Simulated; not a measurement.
# C8Sc6Ir2, r2SCAN: a self-consistent calculation at fixed positions

Program: an electronic-structure code (development build), plane waves with its own PAW datasets. The cell is a slab in vacuum. It was generated, and needn't be a real material.

## Input

Lengths are in Å, energies in eV and positions fractional. Keys for the starting density, mixing and convergence are left out.

```yaml
crystal:
  lattice:
    - [5.535973, 0.0, 0.0]
    - [1.513448, 5.258564, 0.0]
    - [0.0, 0.0, 22.17564902]
  atoms:
    - { symbol: C, position: [0.918623, 0.580333, 0.51739525] }
    - { symbol: C, position: [0.093542, 0.733944, 0.51510823] }
    - { symbol: C, position: [0.072463, 0.740062, 0.38330333] }
    - { symbol: C, position: [0.915675, 0.565694, 0.38429071] }
    - { symbol: C, position: [0.420666, 0.086162, 0.38401661] }
    - { symbol: C, position: [0.580271, 0.234601, 0.38515584] }
    - { symbol: C, position: [0.590797, 0.239103, 0.5196231] }
    - { symbol: C, position: [0.428183, 0.065542, 0.51780562] }
    - { symbol: Sc, position: [0.001941, 0.652659, 0.61503339] }
    - { symbol: Sc, position: [0.011127, 0.161821, 0.55090636] }
    - { symbol: Sc, position: [0.507803, 0.640087, 0.54714215] }
    - { symbol: Sc, position: [0.499435, 0.157463, 0.61669668] }
    - { symbol: Sc, position: [0.768185, 0.905515, 0.44943004] }
    - { symbol: Sc, position: [0.25287, 0.387894, 0.45152706] }
    - { symbol: Ir, position: [0.723087, 0.425001, 0.45150137] }
    - { symbol: Ir, position: [0.285256, 0.885729, 0.45479602] }
kpoints:
  mp_grid: { grid: [4, 4, 1], shift: [0.5, 0.5, 0.0] }
magnetization:
  spin_polarized: false
scf:
  occupations: { method: fermi_dirac }
  lower_state_search: "off"
hamiltonian:
  pseudopotentials: { kind: paw }
  xc: r2scan
efield:
  axis: 3
  dipole_correction: true
basis:
  ecutwfc: 500
```

## Result

- Free energy: -38750.2670 eV per cell, -2421.8917 eV per atom (its zero depends on the PAW datasets)
- Energy extrapolated to zero smearing: -38750.1279 eV per cell
- Valence electrons: 132
- k-points at the start of the run: 8
- Spin: not polarised

Electrons near each atom are the smooth valence density's integral over a sphere (radii in Å: C 1.06, Sc 1.40, Ir 1.40). The spheres may overlap, only waves up to 11 Å⁻¹ are summed, and the values aren't ionic charges.

| Atom | Electrons |
|---|---|
| C 1 | 4.26 |
| C 2 | 4.30 |
| C 3 | 3.85 |
| C 4 | 3.90 |
| C 5 | 4.09 |
| C 6 | 4.13 |
| C 7 | 4.26 |
| C 8 | 4.28 |
| Sc 9 | 9.55 |
| Sc 10 | 9.81 |
| Sc 11 | 10.09 |
| Sc 12 | 9.55 |
| Sc 13 | 10.17 |
| Sc 14 | 10.18 |
| Ir 15 | 16.57 |
| Ir 16 | 16.57 |

Long-wave Fourier components of the smooth valence density, as its integral over the cell times exp(-iG·r), in electrons:

| h k l | d, Å | Re | Im |
|---|---|---|---|
| 0 0 1 | 22.176 | -117 | -4.28 |
| 0 0 2 | 11.088 | 80.2 | 9.37 |
| 0 0 3 | 7.392 | -37.3 | -14.9 |
| 0 0 4 | 5.544 | 4.44 | 19.4 |
| 1 0 0 | 5.320 | -4.76 | 0.11 |
| 0 1 0 | 5.259 | -2.62 | 1.14 |
| 1 0 1 | 5.173 | 5.18 | 1.29 |
| 1 0 -1 | 5.173 | 3.92 | -1.27 |
| 0 1 1 | 5.117 | 3.33 | -1.05 |
| 0 1 -1 | 5.117 | 1.59 | -1.58 |
| 1 0 2 | 4.796 | -5.01 | -2.83 |
| 1 0 -2 | 4.796 | -2.94 | 2.15 |
| 0 1 2 | 4.751 | -3.51 | 1.28 |
| 0 1 -2 | 4.751 | -0.45 | 2.18 |

This state isn't known to be the ground state.
